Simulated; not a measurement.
# IrGa, PBEsol: a self-consistent calculation at fixed positions

Program: an electronic-structure code (development build), plane waves with its own PAW datasets. The cell matches entry 1523837 of the Crystallography Open Database, at 0.994 times its volume per atom.

## Input

Lengths are in Å, energies in eV and positions fractional. Keys for the starting density, mixing and convergence are left out.

```yaml
crystal:
  lattice:
    - [2.9983115, 0.0, 0.0]
    - [0.0, 2.9983115, 0.0]
    - [0.0, 0.0, 2.9983115]
  atoms:
    - { symbol: Ir, position: [0.5, 0.5, 0.5] }
    - { symbol: Ga, position: [0.0, 0.0, 0.0] }
kpoints:
  mp_grid: { grid: [6, 6, 6], shift: [0.5, 0.5, 0.5] }
magnetization:
  spin_polarized: false
scf:
  occupations: { method: fermi_dirac }
  lower_state_search: "off"
hamiltonian:
  pseudopotentials: { kind: paw }
  xc: pbesol
basis:
  ecutwfc: 420
```

## Result

- Free energy: -15543.0627 eV per cell, -7771.5314 eV per atom (its zero depends on the PAW datasets)
- Energy extrapolated to zero smearing: -15543.0607 eV per cell
- Valence electrons: 30
- k-points at the start of the run: 10
- Spin: not polarised

Electrons near each atom are the smooth valence density's integral over a sphere (radii in Å: Ir 1.40, Ga 1.40). The spheres may overlap, only waves up to 11 Å⁻¹ are summed, and the values aren't ionic charges.

| Atom | Electrons |
|---|---|
| Ir 1 | 16.27 |
| Ga 2 | 12.66 |

Long-wave Fourier components of the smooth valence density, as its integral over the cell times exp(-iG·r), in electrons:

| h k l | d, Å | Re | Im |
|---|---|---|---|
| 0 0 1 | 2.998 | -0.89 | 0.00 |
| 0 1 0 | 2.998 | -0.89 | 0.00 |
| 1 0 0 | 2.998 | -0.89 | 0.00 |
| 0 1 1 | 2.120 | 13.5 | 0.00 |
| 0 1 -1 | 2.120 | 13.5 | 0.00 |
| 1 0 1 | 2.120 | 13.5 | 0.00 |
| 1 0 -1 | 2.120 | 13.5 | 0.00 |
| 1 1 0 | 2.120 | 13.5 | 0.00 |
| 1 -1 0 | 2.120 | 13.5 | 0.00 |
| 1 1 1 | 1.731 | 1.93 | 0.00 |
| 1 1 -1 | 1.731 | 1.93 | 0.00 |
| 1 -1 1 | 1.731 | 1.93 | 0.00 |
| 1 -1 -1 | 1.731 | 1.93 | 0.00 |
| 0 0 2 | 1.499 | 8.21 | 0.00 |

This state isn't known to be the ground state.
